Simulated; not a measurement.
# Ge2La2Au2, a composed functional: a self-consistent calculation at fixed positions

Program: an electronic-structure code (development build), plane waves with its own PAW datasets. The cell is a known structure type with other elements put in, at an estimated volume. It was generated, and needn't be a real material.

## Input

Lengths are in Å, energies in eV and positions fractional. Keys for the starting density, mixing and convergence are left out.

```yaml
crystal:
  lattice:
    - [2.284192, 3.956336, 0.0]
    - [-2.284192, 3.956336, 0.0]
    - [0.0, 0.0, 7.265855]
  atoms:
    - { symbol: Ge, position: [0.6667, 0.6666, 0.47249] }
    - { symbol: Ge, position: [0.3334, 0.3333, 0.97249] }
    - { symbol: La, position: [0.0, 0.0, 0.2498] }
    - { symbol: La, position: [0.0, 0.0, 0.7498] }
    - { symbol: Au, position: [0.6667, 0.6666, 0.07] }
    - { symbol: Au, position: [0.3334, 0.3333, 0.57] }
kpoints:
  mp_grid: { grid: [5, 5, 3], shift: [0.0, 0.0, 0.5] }
magnetization:
  spin_polarized: false
scf:
  occupations: { method: fermi_dirac }
  lower_state_search: "off"
hamiltonian:
  pseudopotentials: { kind: paw }
  xc: { exchange: { rpw86: 0.36, pbe: 0.64 }, correlation: pbe }
basis:
  ecutwfc: 420
```

## Result

- Free energy: -47514.0232 eV per cell, -7919.0039 eV per atom (its zero depends on the PAW datasets)
- Energy extrapolated to zero smearing: -47514.0070 eV per cell
- Valence electrons: 88
- k-points at the start of the run: 24
- Spin: not polarised

Electrons near each atom are the smooth valence density's integral over a sphere (radii in Å: Ge 1.40, La 1.40, Au 1.40). The spheres may overlap, only waves up to 11 Å⁻¹ are summed, and the values aren't ionic charges.

| Atom | Electrons |
|---|---|
| Ge 1 | 12.98 |
| Ge 2 | 12.98 |
| La 3 | 8.34 |
| La 4 | 8.34 |
| Au 5 | 17.99 |
| Au 6 | 17.99 |

Long-wave Fourier components of the smooth valence density, as its integral over the cell times exp(-iG·r), in electrons:

| h k l | d, Å | Re | Im |
|---|---|---|---|
| 0 1 0 | 3.956 | -13.6 | -0.01 |
| 1 0 0 | 3.956 | -13.6 | 0.01 |
| 1 1 0 | 3.956 | -13.6 | 0.00 |
| 0 0 2 | 3.633 | 26.7 | -13.6 |
| 0 1 1 | 3.475 | 12.9 | 2.72 |
| 0 1 -1 | 3.475 | -12.9 | 2.71 |
| 1 0 1 | 3.475 | 12.9 | 2.71 |
| 1 0 -1 | 3.475 | -12.9 | 2.72 |
| 1 1 1 | 3.475 | -12.9 | -2.71 |
| 1 1 -1 | 3.475 | 12.9 | -2.71 |
| 0 1 2 | 2.676 | -21.6 | 4.93 |
| 0 1 -2 | 2.676 | -21.6 | -4.94 |
| 1 0 2 | 2.676 | -21.6 | 4.94 |
| 1 0 -2 | 2.676 | -21.6 | -4.93 |

This state isn't known to be the ground state.
